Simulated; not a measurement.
# Cs2Br2F8, a composed functional: a self-consistent calculation at fixed positions

Program: an electronic-structure code (development build), plane waves with its own PAW datasets. The cell is strained, with displaced atoms. It was generated, and needn't be a real material.

## Input

Lengths are in Å, energies in eV and positions fractional. Keys for the starting density, mixing and convergence are left out.

```yaml
crystal:
  lattice:
    - [0.106337, 6.742106, 0.114037]
    - [5.465564, 0.086265, 0.158578]
    - [2.609489, 3.311242, -6.103754]
  atoms:
    - { symbol: Cs, position: [0.206019, 0.196471, 0.563806] }
    - { symbol: Cs, position: [0.781643, 0.80769, 0.440573] }
    - { symbol: Br, position: [0.499818, 0.042174, 0.993728] }
    - { symbol: Br, position: [0.99893, 0.520155, 0.02288] }
    - { symbol: F, position: [0.336954, 0.912063, 0.272107] }
    - { symbol: F, position: [0.615419, 0.142607, 0.726824] }
    - { symbol: F, position: [0.310334, 0.594724, 0.758245] }
    - { symbol: F, position: [0.914028, 0.649445, 0.759334] }
    - { symbol: F, position: [0.672113, 0.371315, 0.258035] }
    - { symbol: F, position: [0.099138, 0.351389, 0.207014] }
    - { symbol: F, position: [0.811122, 0.975027, 0.98193] }
    - { symbol: F, position: [0.2295, 0.010654, 0.973884] }
kpoints:
  mp_grid: { grid: [3, 4, 3], shift: [0.5, 0.0, 0.5] }
magnetization:
  spin_polarized: false
scf:
  occupations: { method: cold, width: 0.0869 }
  lower_state_search: "off"
hamiltonian:
  pseudopotentials: { kind: paw }
  xc: { exchange: { rpbe: 0.57, rpw86: 0.43 }, correlation: lda }
basis:
  ecutwfc: 420
```

## Result

- Free energy: -23777.7517 eV per cell, -1981.4793 eV per atom (its zero depends on the PAW datasets)
- Energy extrapolated to zero smearing: -23777.7517 eV per cell
- Valence electrons: 88
- k-points at the start of the run: 19
- Spin: not polarised

Electrons near each atom are the smooth valence density's integral over a sphere (radii in Å: Cs 1.40, Br 1.40, F 0.96). The spheres may overlap, only waves up to 11 Å⁻¹ are summed, and the values aren't ionic charges.

| Atom | Electrons |
|---|---|
| Cs 1 | 6.72 |
| Cs 2 | 6.71 |
| Br 3 | 7.48 |
| Br 4 | 6.27 |
| F 5 | 6.80 |
| F 6 | 6.85 |
| F 7 | 6.62 |
| F 8 | 6.65 |
| F 9 | 6.62 |
| F 10 | 6.74 |
| F 11 | 6.66 |
| F 12 | 6.70 |

Long-wave Fourier components of the smooth valence density, as the integral over the cell of the density times exp(-iG·r), in electrons:

| h k l | d, Å | Re | Im |
|---|---|---|---|
| 0 0 1 | 6.230 | 11.9 | 1.82 |
| 1 0 0 | 6.007 | 3.50 | -2.22 |
| 1 0 1 | 5.848 | 3.49 | -2.19 |
| 0 1 0 | 5.106 | 8.84 | -2.68 |
| 0 1 1 | 4.898 | 0.39 | -0.40 |
| 1 1 1 | 4.304 | -19.7 | 1.31 |
| 1 -1 0 | 4.179 | -9.09 | -5.54 |
| 1 1 0 | 3.654 | -12.0 | 3.21 |
| 1 0 -1 | 3.587 | 4.96 | -1.18 |
| 1 -1 1 | 3.509 | -8.72 | 0.64 |
| 1 0 2 | 3.486 | 2.70 | -1.30 |
| 1 1 2 | 3.438 | -9.91 | 3.04 |
| 1 -1 -1 | 3.434 | -6.67 | -0.45 |
| 0 1 -1 | 3.399 | 13.0 | -0.09 |

This state isn't known to be the ground state.
